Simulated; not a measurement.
# Pb2Mn2Rh4, r2SCAN with spin-orbit coupling: a self-consistent calculation at fixed positions

Program: an electronic-structure code (development build), plane waves with its own PAW datasets. The cell is strained, with displaced atoms. It was generated, and needn't be a real material.

## Input

Lengths are in Å, energies in eV and positions fractional. Keys for the starting density, mixing and convergence are left out.

```yaml
crystal:
  lattice:
    - [-3.00264, 0.006208, 3.140176]
    - [3.311751, 0.005642, 3.449287]
    - [-0.000566, 6.441642, 0.01185]
  atoms:
    - { symbol: Pb, position: [0.988548, 0.018069, 0.492451] }
    - { symbol: Pb, position: [0.51552, 0.516105, 0.016141] }
    - { symbol: Mn, position: [0.011905, 0.000298, 0.955901] }
    - { symbol: Mn, position: [0.490794, 0.526723, 0.473578] }
    - { symbol: Rh, position: [0.039357, 0.477855, 0.263168] }
    - { symbol: Rh, position: [0.451097, 0.994073, 0.731806] }
    - { symbol: Rh, position: [0.950882, 0.473855, 0.727876] }
    - { symbol: Rh, position: [0.487104, 0.999856, 0.2726] }
kpoints:
  mp_grid: { grid: [4, 4, 3], shift: [0.5, 0.0, 0.0] }
magnetization:
  noncollinear: true
  spin_orbit: true
scf:
  occupations: { method: gaussian, width: 0.0309 }
hamiltonian:
  pseudopotentials: { kind: paw_fr }
  xc: r2scan
basis:
  ecutwfc: 500
```

## Result

- Free energy: -57208.8254 eV per cell, -7151.1032 eV per atom (its zero depends on the PAW datasets)
- Energy extrapolated to zero smearing: -57208.8207 eV per cell
- Valence electrons: 126
- k-points at the start of the run: 24
- Spin: spinor wavefunctions, with every site's spin moment under 0.01 μB

Electrons near each atom are the smooth valence density's integral over a sphere (radii in Å: Pb 1.40, Mn 1.40, Rh 1.40). The spheres may overlap, only waves up to 11 Å⁻¹ are summed, and the values aren't ionic charges.

| Atom | Electrons |
|---|---|
| Pb 1 | 12.43 |
| Pb 2 | 12.22 |
| Mn 3 | 14.27 |
| Mn 4 | 14.47 |
| Rh 5 | 16.35 |
| Rh 6 | 16.30 |
| Rh 7 | 16.25 |
| Rh 8 | 16.32 |

Long-wave Fourier components of the smooth valence density, as its integral over the cell times exp(-iG·r), in electrons:

| h k l | d, Å | Re | Im |
|---|---|---|---|
| 0 0 1 | 6.442 | -7.68 | -0.34 |
| 0 1 0 | 4.777 | 0.47 | -1.74 |
| 1 0 0 | 4.341 | -0.38 | -4.35 |
| 0 1 1 | 3.841 | 4.14 | 6.18 |
| 0 1 -1 | 3.833 | 3.70 | -5.42 |
| 1 0 1 | 3.604 | 1.42 | 6.07 |
| 1 0 -1 | 3.595 | 8.93 | -5.38 |
| 1 1 0 | 3.283 | -5.99 | -12.9 |
| 0 0 2 | 3.221 | -8.80 | 7.84 |
| 1 -1 0 | 3.147 | -6.60 | 1.85 |
| 1 1 1 | 2.929 | 12.9 | 2.08 |
| 1 1 -1 | 2.921 | -4.10 | -1.45 |
| 1 -1 1 | 2.828 | 12.7 | -4.06 |
| 1 -1 -1 | 2.827 | -3.05 | -3.69 |

A later search on this cell and these settings reached a lower state, so the state above isn't the ground state.
